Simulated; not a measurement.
# Ca2H2Cl2, a composed functional: a self-consistent calculation at fixed positions

Program: an electronic-structure code (development build), plane waves with its own PAW datasets. The cell is a known structure type with other elements put in, at an estimated volume, with no exact symmetry. It was generated, and needn't be a real material.

## Input

Lengths are in Å, energies in eV and positions fractional. Keys for the starting density, mixing and convergence are left out.

```yaml
crystal:
  lattice:
    - [3.8984111, 0.00115431, -0.01992799]
    - [0.00115431, 3.84714052, -0.01373815]
    - [-0.03550368, -0.02447551, 6.93162819]
  atoms:
    - { symbol: Ca, position: [0.007146, 0.575625, 0.163151] }
    - { symbol: Ca, position: [0.512411, 0.075669, 0.855215] }
    - { symbol: H, position: [0.013939, 0.048545, 0.044984] }
    - { symbol: H, position: [0.520444, 0.512078, 0.042198] }
    - { symbol: Cl, position: [0.029603, 0.568283, 0.6858] }
    - { symbol: Cl, position: [0.483628, 0.941078, 0.344659] }
kpoints:
  mp_grid: { grid: [5, 5, 3], shift: [0.0, 0.0, 0.0] }
magnetization:
  spin_polarized: false
scf:
  occupations: { method: tetrahedron }
  lower_state_search: "off"
hamiltonian:
  pseudopotentials: { kind: paw }
  xc: { exchange: pbe, correlation: pbe }
basis:
  ecutwfc: 420
```

## Result

- Free energy: -5832.7226 eV per cell, -972.1204 eV per atom (its zero depends on the PAW datasets)
- Valence electrons: 36
- k-points at the start of the run: 38
- Spin: not polarised

Electrons near each atom are the smooth valence density's integral over a sphere (radii in Å: Ca 1.40, H 0.66, Cl 1.28). The spheres may overlap, only waves up to 11 Å⁻¹ are summed, and the values aren't ionic charges.

| Atom | Electrons |
|---|---|
| Ca 1 | 8.58 |
| Ca 2 | 8.41 |
| H 3 | 0.71 |
| H 4 | 0.71 |
| Cl 5 | 6.22 |
| Cl 6 | 6.25 |

Long-wave Fourier components of the smooth valence density, as its integral over the cell times exp(-iG·r), in electrons:

| h k l | d, Å | Re | Im |
|---|---|---|---|
| 0 0 1 | 6.931 | 5.77 | -0.60 |
| 1 0 0 | 3.898 | -0.04 | -1.12 |
| 0 1 0 | 3.847 | 0.05 | 3.47 |
| 0 0 2 | 3.466 | -7.35 | 0.47 |
| 1 0 -1 | 3.413 | 0.43 | 3.65 |
| 1 0 1 | 3.383 | -0.08 | -2.19 |
| 0 1 -1 | 3.374 | -4.50 | -4.28 |
| 0 1 1 | 3.354 | 3.99 | 0.34 |
| 1 1 0 | 2.739 | -12.6 | 5.21 |
| 1 -1 0 | 2.737 | -13.9 | -3.96 |
| 1 0 -2 | 2.603 | -1.30 | 14.3 |
| 0 1 -2 | 2.584 | -2.30 | -14.2 |
| 1 0 2 | 2.577 | -2.58 | -13.1 |
| 0 1 2 | 2.566 | 5.60 | 10.3 |

This state isn't known to be the ground state.
